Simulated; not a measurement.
# Tl2MnGeS4, r2SCAN: a self-consistent calculation at fixed positions

Program: an electronic-structure code (development build), plane waves with its own PAW datasets. The cell is a slab in vacuum. It was generated, and needn't be a real material.

## Input

Lengths are in Å, energies in eV and positions fractional. Keys for the starting density, mixing and convergence are left out.

```yaml
crystal:
  lattice:
    - [6.134532, 0.0, 0.0]
    - [-1.520519, 6.200911, 0.0]
    - [0.0, 0.0, 16.473982]
  atoms:
    - { symbol: Tl, position: [0.16578, 0.784345, 0.24269] }
    - { symbol: Tl, position: [0.39446, 0.606693, 0.077922] }
    - { symbol: Mn, position: [0.847668, 0.069193, 0.066017] }
    - { symbol: Ge, position: [0.679576, 0.307485, 0.230868] }
    - { symbol: S, position: [0.221359, 0.071546, 0.045709] }
    - { symbol: S, position: [0.631757, 0.883058, 0.244971] }
    - { symbol: S, position: [0.293558, 0.300654, 0.234554] }
    - { symbol: S, position: [0.897168, 0.458531, 0.121602] }
kpoints:
  mp_grid: { grid: [3, 3, 1], shift: [0.5, 0.5, 0.0] }
magnetization:
  spin_polarized: false
scf:
  occupations: { method: cold, width: 0.029 }
  lower_state_search: "off"
hamiltonian:
  pseudopotentials: { kind: paw }
  xc: r2scan
basis:
  ecutwfc: 500
```

## Result

- Free energy: -34742.6938 eV per cell, -4342.8367 eV per atom (its zero depends on the PAW datasets)
- Energy extrapolated to zero smearing: -34742.6927 eV per cell
- Valence electrons: 79
- k-points at the start of the run: 5
- Spin: not polarised

Electrons near each atom are the smooth valence density's integral over a sphere (radii in Å: Tl 1.40, Mn 1.40, Ge 1.40, S 1.32). The spheres may overlap, only waves up to 11 Å⁻¹ are summed, and the values aren't ionic charges.

| Atom | Electrons |
|---|---|
| Tl 1 | 11.16 |
| Tl 2 | 11.12 |
| Mn 3 | 13.86 |
| Ge 4 | 12.68 |
| S 5 | 5.10 |
| S 6 | 5.05 |
| S 7 | 5.12 |
| S 8 | 5.20 |

Long-wave Fourier components of the smooth valence density, as its integral over the cell times exp(-iG·r), in electrons:

| h k l | d, Å | Re | Im |
|---|---|---|---|
| 0 0 1 | 16.474 | 37.5 | -55.6 |
| 0 0 2 | 8.237 | -14.3 | -34.0 |
| 0 1 0 | 6.201 | 3.52 | -4.89 |
| 1 0 0 | 5.958 | -0.46 | 3.02 |
| 0 1 1 | 5.803 | 1.07 | -2.54 |
| 0 1 -1 | 5.803 | 7.05 | -4.49 |
| 1 0 1 | 5.603 | 5.44 | 4.49 |
| 1 0 -1 | 5.603 | -0.03 | -0.29 |
| 0 0 3 | 5.491 | -2.34 | 1.06 |
| 0 1 2 | 4.954 | 3.22 | 1.19 |
| 0 1 -2 | 4.954 | 9.99 | -0.66 |
| 1 -1 0 | 4.922 | -7.70 | 6.28 |
| 1 0 2 | 4.827 | 9.52 | -2.66 |
| 1 0 -2 | 4.827 | 1.57 | 0.86 |

This state isn't known to be the ground state.
